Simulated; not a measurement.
# RhTbC2, a composed functional: a self-consistent calculation at fixed positions

Program: an electronic-structure code (development build), plane waves with its own PAW datasets. The cell is a known structure type with other elements put in, then strained and with its atoms displaced. It was generated, and needn't be a real material.

## Input

Lengths are in Å, energies in eV and positions fractional. Keys for the starting density, mixing and convergence are left out.

```yaml
crystal:
  lattice:
    - [-3.592117, 0.043115, 0.008085]
    - [0.020509, -2.332368, 3.120434]
    - [-0.034283, 2.273676, 3.076654]
  atoms:
    - { symbol: Rh, position: [0.479216, 0.590137, 0.608799] }
    - { symbol: Tb, position: [0.992667, 0.018583, 0.983341] }
    - { symbol: C, position: [0.469743, 0.138181, 0.448674] }
    - { symbol: C, position: [0.504575, 0.464265, 0.156725] }
kpoints:
  mp_grid: { grid: [5, 5, 5], shift: [0.0, 0.0, 0.0] }
magnetization:
  spin_polarized: false
scf:
  occupations: { method: fermi_dirac }
  lower_state_search: "off"
hamiltonian:
  pseudopotentials: { kind: paw }
  xc: { exchange: { pbe: 0.51, slater: 0.49 }, correlation: lyp }
basis:
  ecutwfc: 420
```

## Result

- Free energy: -16595.3020 eV per cell, -4148.8255 eV per atom (its zero depends on the PAW datasets)
- Energy extrapolated to zero smearing: -16594.9137 eV per cell
- Valence electrons: 44
- k-points at the start of the run: 63
- Spin: not polarised

Electrons near each atom are the smooth valence density's integral over a sphere (radii in Å: Rh 1.40, Tb 1.40, C 1.06). The spheres may overlap, only waves up to 11 Å⁻¹ are summed, and the values aren't ionic charges.

| Atom | Electrons |
|---|---|
| Rh 1 | 17.03 |
| Tb 2 | 17.00 |
| C 3 | 4.21 |
| C 4 | 4.27 |

Long-wave Fourier components of the smooth valence density, as its integral over the cell times exp(-iG·r), in electrons:

| h k l | d, Å | Re | Im |
|---|---|---|---|
| 0 1 0 | 3.730 | 1.95 | 2.38 |
| 0 0 1 | 3.663 | 2.60 | 6.03 |
| 1 0 0 | 3.591 | -4.33 | -1.43 |
| 0 1 1 | 3.098 | 11.6 | -7.69 |
| 1 -1 0 | 2.609 | 18.3 | 5.44 |
| 1 0 1 | 2.593 | 18.7 | -0.70 |
| 1 1 0 | 2.566 | 18.8 | -3.02 |
| 1 0 -1 | 2.537 | 17.0 | 4.21 |
| 1 1 1 | 2.351 | 8.47 | 6.00 |
| 1 -1 -1 | 2.340 | 10.2 | -5.32 |
| 0 1 -1 | 2.302 | 15.7 | -1.06 |
| 1 -1 1 | 1.960 | 1.47 | 1.94 |
| 1 1 -1 | 1.917 | 2.22 | -2.66 |
| 0 2 1 | 1.898 | 9.24 | 5.54 |

This state isn't known to be the ground state.
